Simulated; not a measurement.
# Ba2MnTeO6, r2SCAN: a self-consistent calculation at fixed positions

Program: an electronic-structure code (development build), plane waves with its own PAW datasets. The cell is strained, with displaced atoms. It was generated, and needn't be a real material.

## Input

Lengths are in Å, energies in eV and positions fractional. Keys for the starting density, mixing and convergence are left out.

```yaml
crystal:
  lattice:
    - [-0.131866, 4.292833, 4.163454]
    - [4.160157, -0.083211, 4.1148]
    - [4.053608, 4.137629, 0.023338]
  atoms:
    - { symbol: Ba, position: [0.26239, 0.303179, 0.23579] }
    - { symbol: Ba, position: [0.771121, 0.734151, 0.726506] }
    - { symbol: Mn, position: [0.022699, 0.957983, 0.009098] }
    - { symbol: Te, position: [0.504478, 0.471739, 0.509753] }
    - { symbol: O, position: [0.74081, 0.248157, 0.284775] }
    - { symbol: O, position: [0.18737, 0.746884, 0.307134] }
    - { symbol: O, position: [0.239021, 0.755272, 0.73303] }
    - { symbol: O, position: [0.721052, 0.304388, 0.74213] }
    - { symbol: O, position: [0.255383, 0.328567, 0.706024] }
    - { symbol: O, position: [0.682941, 0.785249, 0.277228] }
kpoints:
  mp_grid: { grid: [4, 4, 4], shift: [0.0, 0.0, 0.5] }
magnetization:
  spin_polarized: false
scf:
  occupations: { method: fermi_dirac, width: 0.0385 }
  lower_state_search: "off"
hamiltonian:
  pseudopotentials: { kind: paw }
  xc: r2scan
basis:
  ecutwfc: 500
```

## Result

- Free energy: -26239.6744 eV per cell, -2623.9674 eV per atom (its zero depends on the PAW datasets)
- Energy extrapolated to zero smearing: -26239.6480 eV per cell
- Valence electrons: 87
- k-points at the start of the run: 32
- Spin: not polarised

Electrons near each atom are the smooth valence density's integral over a sphere (radii in Å: Ba 1.40, Mn 1.40, Te 1.40, O 0.95). The spheres may overlap, only waves up to 11 Å⁻¹ are summed, and the values aren't ionic charges.

| Atom | Electrons |
|---|---|
| Ba 1 | 7.39 |
| Ba 2 | 7.42 |
| Mn 3 | 14.29 |
| Te 4 | 15.54 |
| O 5 | 5.76 |
| O 6 | 5.68 |
| O 7 | 5.68 |
| O 8 | 5.74 |
| O 9 | 5.99 |
| O 10 | 5.64 |

Long-wave Fourier components of the smooth valence density, as the integral over the cell of the density times exp(-iG·r), in electrons:

| h k l | d, Å | Re | Im |
|---|---|---|---|
| 1 0 0 | 4.958 | -0.71 | -1.64 |
| 0 1 0 | 4.883 | -5.70 | 2.45 |
| 1 1 1 | 4.758 | 0.89 | -0.33 |
| 0 0 1 | 4.723 | -6.34 | 0.27 |
| 1 0 1 | 4.251 | 22.5 | -2.32 |
| 0 1 1 | 4.168 | 22.1 | -1.95 |
| 1 1 0 | 4.127 | 23.6 | 8.93 |
| 1 -1 0 | 3.064 | 15.9 | -5.93 |
| 2 1 1 | 2.986 | 17.8 | -4.14 |
| 1 0 -1 | 2.941 | 16.5 | -0.59 |
| 0 1 -1 | 2.936 | 17.4 | 7.72 |
| 1 2 1 | 2.925 | 15.9 | 6.81 |
| 1 1 2 | 2.896 | 16.9 | 2.01 |
| 2 0 1 | 2.607 | 0.37 | -3.08 |

This state isn't known to be the ground state. Spin polarisation was switched off, and a magnetic state may lie much lower.
